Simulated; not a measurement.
# Ca8In4, r2SCAN: a self-consistent calculation at fixed positions

Program: an electronic-structure code (development build), plane waves with its own PAW datasets. The cell is strained, with displaced atoms. It was generated, and needn't be a real material.

## Input

Lengths are in Å, energies in eV and positions fractional. Keys for the starting density, mixing and convergence are left out.

```yaml
crystal:
  lattice:
    - [7.338802, -0.154317, 0.03909]
    - [-0.113936, 5.519475, 0.089014]
    - [0.053678, 0.165556, 9.693906]
  atoms:
    - { symbol: Ca, position: [0.003892, 0.246843, 0.700007] }
    - { symbol: Ca, position: [0.477154, 0.763907, 0.207261] }
    - { symbol: Ca, position: [0.55469, 0.259751, 0.801159] }
    - { symbol: Ca, position: [0.973593, 0.738571, 0.307453] }
    - { symbol: In, position: [0.207529, 0.282395, 0.389903] }
    - { symbol: In, position: [0.28405, 0.748945, 0.882137] }
    - { symbol: In, position: [0.734584, 0.243008, 0.10799] }
    - { symbol: In, position: [0.78339, 0.755928, 0.619599] }
    - { symbol: Ca, position: [0.182748, 0.283544, 0.05329] }
    - { symbol: Ca, position: [0.356287, 0.735048, 0.576133] }
    - { symbol: Ca, position: [0.692551, 0.241776, 0.42182] }
    - { symbol: Ca, position: [0.817543, 0.719829, 0.932434] }
kpoints:
  mp_grid: { grid: [3, 3, 2], shift: [0.0, 0.5, 0.0] }
magnetization:
  spin_polarized: false
scf:
  occupations: { method: fermi_dirac }
  lower_state_search: "off"
hamiltonian:
  pseudopotentials: { kind: paw }
  xc: r2scan
basis:
  ecutwfc: 500
```

## Result

- Free energy: -37025.7350 eV per cell, -3085.4779 eV per atom (its zero depends on the PAW datasets)
- Energy extrapolated to zero smearing: -37025.6074 eV per cell
- Valence electrons: 132
- k-points at the start of the run: 10
- Spin: not polarised

Electrons near each atom are the smooth valence density's integral over a sphere (radii in Å: Ca 1.40, In 1.40). The spheres may overlap, only waves up to 11 Å⁻¹ are summed, and the values aren't ionic charges.

| Atom | Electrons |
|---|---|
| Ca 1 | 8.36 |
| Ca 2 | 8.34 |
| Ca 3 | 8.37 |
| Ca 4 | 8.35 |
| In 5 | 11.46 |
| In 6 | 11.49 |
| In 7 | 11.51 |
| In 8 | 11.52 |
| Ca 9 | 8.37 |
| Ca 10 | 8.38 |
| Ca 11 | 8.38 |
| Ca 12 | 8.41 |

Long-wave Fourier components of the smooth valence density, as its integral over the cell times exp(-iG·r), in electrons:

| h k l | d, Å | Re | Im |
|---|---|---|---|
| 0 0 1 | 9.690 | 0.25 | 1.80 |
| 1 0 0 | 7.334 | 1.09 | 4.62 |
| 1 0 1 | 5.881 | -4.46 | -1.40 |
| 1 0 -1 | 5.814 | -2.00 | 0.94 |
| 0 1 0 | 5.513 | -5.16 | 0.20 |
| 0 1 1 | 4.863 | -11.7 | -0.86 |
| 0 0 2 | 4.845 | 0.92 | 2.39 |
| 0 1 -1 | 4.724 | 10.2 | -1.37 |
| 1 -1 0 | 4.498 | -4.08 | 7.56 |
| 1 1 0 | 4.321 | 0.11 | -0.46 |
| 1 -1 -1 | 4.112 | -10.3 | -4.56 |
| 1 0 2 | 4.065 | 16.7 | -0.68 |
| 1 -1 1 | 4.049 | -6.68 | -1.76 |
| 1 0 -2 | 4.020 | -14.8 | -3.16 |

This state isn't known to be the ground state.
